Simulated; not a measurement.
# Cr3Al12, r2SCAN: a self-consistent calculation at fixed positions

Program: an electronic-structure code (development build), plane waves with its own PAW datasets. The cell is strained, with displaced atoms. It was generated, and needn't be a real material.

## Input

Lengths are in Å, energies in eV and positions fractional. Keys for the starting density, mixing and convergence are left out.

```yaml
crystal:
  lattice:
    - [5.177998, -0.047816, 0.014777]
    - [2.66972, -8.375453, -0.24637]
    - [0.908075, -0.155047, -4.992032]
  atoms:
    - { symbol: Cr, position: [0.289865, 0.27118, 0.191864] }
    - { symbol: Cr, position: [0.563294, 0.724689, 0.19274] }
    - { symbol: Al, position: [0.272382, 0.99968, 0.007899] }
    - { symbol: Cr, position: [0.769326, 0.001942, 0.862954] }
    - { symbol: Al, position: [0.624981, 0.002372, 0.366041] }
    - { symbol: Al, position: [0.815191, 0.241974, 0.077603] }
    - { symbol: Al, position: [0.054518, 0.759789, 0.092742] }
    - { symbol: Al, position: [0.460067, 0.241103, 0.680159] }
    - { symbol: Al, position: [0.695216, 0.759886, 0.672341] }
    - { symbol: Al, position: [0.021833, 0.150014, 0.537036] }
    - { symbol: Al, position: [0.176956, 0.854242, 0.54844] }
    - { symbol: Al, position: [0.846333, 0.463987, 0.43549] }
    - { symbol: Al, position: [0.305748, 0.528525, 0.448793] }
    - { symbol: Al, position: [0.992684, 0.49292, 0.925082] }
    - { symbol: Al, position: [0.492318, 0.507452, 0.932274] }
kpoints:
  mp_grid: { grid: [4, 2, 4], shift: [0.5, 0.5, 0.5] }
magnetization:
  spin_polarized: false
scf:
  occupations: { method: fermi_dirac }
  lower_state_search: "off"
hamiltonian:
  pseudopotentials: { kind: paw }
  xc: r2scan
basis:
  ecutwfc: 500
```

## Result

- Free energy: -16633.7793 eV per cell, -1108.9186 eV per atom (its zero depends on the PAW datasets)
- Energy extrapolated to zero smearing: -16633.6829 eV per cell
- Valence electrons: 78
- k-points at the start of the run: 16
- Spin: not polarised

Electrons near each atom are the smooth valence density's integral over a sphere (radii in Å: Cr 1.40, Al 1.40). The spheres may overlap, only waves up to 11 Å⁻¹ are summed, and the values aren't ionic charges.

| Atom | Electrons |
|---|---|
| Cr 1 | 13.71 |
| Cr 2 | 13.66 |
| Al 3 | 2.32 |
| Cr 4 | 13.84 |
| Al 5 | 2.39 |
| Al 6 | 2.40 |
| Al 7 | 2.37 |
| Al 8 | 2.38 |
| Al 9 | 2.34 |
| Al 10 | 2.50 |
| Al 11 | 2.38 |
| Al 12 | 2.36 |
| Al 13 | 2.37 |
| Al 14 | 2.50 |
| Al 15 | 2.44 |

Long-wave Fourier components of the smooth valence density, as its integral over the cell times exp(-iG·r), in electrons:

| h k l | d, Å | Re | Im |
|---|---|---|---|
| 0 1 0 | 8.339 | 8.10 | -0.41 |
| 0 0 1 | 4.988 | 15.0 | -12.3 |
| 1 1 0 | 4.885 | -11.0 | 4.28 |
| 1 0 0 | 4.864 | -11.1 | 4.68 |
| 0 1 1 | 4.398 | 5.35 | 10.9 |
| 0 1 -1 | 4.172 | 5.09 | -11.1 |
| 0 2 0 | 4.170 | -8.58 | -0.70 |
| 1 1 1 | 3.868 | -16.9 | 16.5 |
| 1 0 1 | 3.777 | -16.7 | 16.3 |
| 1 2 0 | 3.772 | 16.6 | 18.0 |
| 1 -1 0 | 3.742 | 16.3 | 17.4 |
| 0 2 1 | 3.297 | -0.45 | 24.2 |
| 1 2 1 | 3.291 | 6.05 | -2.77 |
| 1 0 -1 | 3.247 | 9.76 | -6.83 |

This state isn't known to be the ground state.
